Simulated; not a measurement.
# Y3Ga3Mg3, a composed functional: a self-consistent calculation at fixed positions

Program: an electronic-structure code (development build), plane waves with its own PAW datasets. The cell matches entry 2216819 of the Crystallography Open Database, at 1.021 times its volume per atom.

## Input

Lengths are in Å, energies in eV and positions fractional. Keys for the starting density, mixing and convergence are left out.

```yaml
crystal:
  lattice:
    - [3.660018, 6.339334, 0.0]
    - [-3.660018, 6.339334, 0.0]
    - [0.0, 0.0, 4.451597]
  atoms:
    - { symbol: "Y", position: [0.57308, 0.42692, 0.5] }
    - { symbol: "Y", position: [0.42692, 0.0, 0.5] }
    - { symbol: "Y", position: [0.0, 0.57308, 0.5] }
    - { symbol: Ga, position: [0.3333, 0.3334, 0.0] }
    - { symbol: Ga, position: [0.6667, 0.6666, 0.0] }
    - { symbol: Ga, position: [0.0, 0.0, 0.5] }
    - { symbol: Mg, position: [0.2443, 0.7557, 0.0] }
    - { symbol: Mg, position: [0.7557, 0.0, 0.0] }
    - { symbol: Mg, position: [0.0, 0.2443, 0.0] }
kpoints:
  mp_grid: { grid: [2, 2, 2], shift: [0, 0, 0] }
magnetization:
  spin_polarized: false
scf:
  occupations: { method: fermi_dirac }
hamiltonian:
  pseudopotentials: { kind: paw }
  xc:
    exchange: pbe
    correlation: pbe
    exx: { coeff: 0.487, omega: 0.207 }
basis:
  ecutwfc: 420
```

## Result

The hybrid ran on the mesh above. Its free energy and density were then corrected to a 3×3×4 mesh, by adding the change that a PBE run showed between the two meshes.

- Free energy: -28690.7755 eV per cell, -3187.8639 eV per atom (its zero depends on the PAW datasets)
- Valence electrons: 102
- k-points at the start of the run: 6
- Spin: not polarised

Electrons near each atom are the smooth valence density's integral over a sphere (radii in Å: Y 1.40, Ga 1.40, Mg 1.40). The spheres may overlap, only waves up to 11 Å⁻¹ are summed, and the values aren't ionic charges.

| Atom | Electrons |
|---|---|
| Y 1 | 8.73 |
| Y 2 | 8.73 |
| Y 3 | 8.73 |
| Ga 4 | 12.10 |
| Ga 5 | 12.10 |
| Ga 6 | 12.04 |
| Mg 7 | 8.98 |
| Mg 8 | 8.98 |
| Mg 9 | 8.98 |

Long-wave Fourier components of the smooth valence density, as its integral over the cell times exp(-iG·r), in electrons:

| h k l | d, Å | Re | Im |
|---|---|---|---|
| 0 1 0 | 6.339 | 2.50 | 0.00 |
| 1 0 0 | 6.339 | 2.51 | 0.00 |
| 1 1 0 | 6.339 | 2.51 | 0.00 |
| 0 0 1 | 4.452 | 13.5 | 0.00 |
| 1 2 0 | 3.660 | 15.8 | 4.24 |
| 1 -1 0 | 3.660 | 15.8 | 4.24 |
| 2 1 0 | 3.660 | 15.8 | -4.24 |
| 0 1 1 | 3.643 | -6.93 | 0.00 |
| 0 1 -1 | 3.643 | -6.93 | 0.00 |
| 1 0 1 | 3.643 | -6.93 | 0.00 |
| 1 0 -1 | 3.643 | -6.93 | 0.00 |
| 1 1 1 | 3.643 | -6.93 | 0.00 |
| 1 1 -1 | 3.643 | -6.93 | 0.00 |
| 0 2 0 | 3.170 | 4.80 | 0.00 |

This state isn't known to be the ground state.
